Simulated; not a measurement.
# Sb8La4, r2SCAN: a self-consistent calculation at fixed positions

Program: an electronic-structure code (development build), plane waves with its own PAW datasets. The cell is a slab in vacuum. It was generated, and needn't be a real material.

## Input

Lengths are in Å, energies in eV and positions fractional. Keys for the starting density, mixing and convergence are left out.

```yaml
crystal:
  lattice:
    - [18.292373, 0.0, 0.0]
    - [0.09883, 4.25386, 0.0]
    - [0.0, 0.0, 19.65619899]
  atoms:
    - { symbol: Sb, position: [0.52013, 0.799067, 0.4381658] }
    - { symbol: Sb, position: [0.010972, 0.244744, 0.55259001] }
    - { symbol: Sb, position: [0.010482, 0.775855, 0.45285448] }
    - { symbol: Sb, position: [0.507085, 0.207502, 0.56521289] }
    - { symbol: La, position: [0.360696, 0.289367, 0.43886067] }
    - { symbol: La, position: [0.139425, 0.751206, 0.56756645] }
    - { symbol: La, position: [0.857589, 0.304867, 0.44866974] }
    - { symbol: La, position: [0.652517, 0.800008, 0.55712545] }
    - { symbol: Sb, position: [0.186707, 0.268602, 0.4447417] }
    - { symbol: Sb, position: [0.327434, 0.702788, 0.55575615] }
    - { symbol: Sb, position: [0.683316, 0.24669, 0.43243356] }
    - { symbol: Sb, position: [0.821442, 0.787873, 0.56066274] }
kpoints:
  mp_grid: { grid: [1, 4, 1], shift: [0.0, 0.0, 0.0] }
magnetization:
  spin_polarized: false
scf:
  occupations: { method: fermi_dirac, width: 0.0452 }
  lower_state_search: "off"
hamiltonian:
  pseudopotentials: { kind: paw }
  xc: r2scan
efield:
  axis: 3
  dipole_correction: true
basis:
  ecutwfc: 500
```

## Result

- Free energy: -77053.3322 eV per cell, -6421.1110 eV per atom (its zero depends on the PAW datasets)
- Energy extrapolated to zero smearing: -77053.2980 eV per cell
- Valence electrons: 164
- k-points at the start of the run: 3
- Spin: not polarised

Electrons near each atom are the smooth valence density's integral over a sphere (radii in Å: Sb 1.40, La 1.40). The spheres may overlap, only waves up to 11 Å⁻¹ are summed, and the values aren't ionic charges.

| Atom | Electrons |
|---|---|
| Sb 1 | 12.94 |
| Sb 2 | 13.15 |
| Sb 3 | 13.07 |
| Sb 4 | 12.98 |
| La 5 | 8.18 |
| La 6 | 8.20 |
| La 7 | 8.19 |
| La 8 | 8.20 |
| Sb 9 | 13.02 |
| Sb 10 | 13.04 |
| Sb 11 | 13.02 |
| Sb 12 | 13.13 |

Long-wave Fourier components of the smooth valence density, as its integral over the cell times exp(-iG·r), in electrons:

| h k l | d, Å | Re | Im |
|---|---|---|---|
| 0 0 1 | 19.656 | -150 | 0.99 |
| 1 0 0 | 18.287 | -0.24 | 1.37 |
| 1 0 1 | 13.389 | 0.06 | 0.73 |
| 1 0 -1 | 13.389 | -1.53 | -2.72 |
| 0 0 2 | 9.828 | 113 | -1.60 |
| 2 0 0 | 9.144 | 10.6 | -6.00 |
| 1 0 2 | 8.657 | 2.06 | -2.67 |
| 1 0 -2 | 8.657 | 4.40 | 2.70 |
| 2 0 1 | 8.291 | -14.0 | 6.80 |
| 2 0 -1 | 8.291 | -6.18 | 3.48 |
| 2 0 2 | 6.694 | 16.0 | -5.56 |
| 2 0 -2 | 6.694 | 1.38 | -0.18 |
| 0 0 3 | 6.552 | -63.2 | 1.60 |
| 1 0 3 | 6.168 | -5.31 | 3.71 |

This state isn't known to be the ground state.
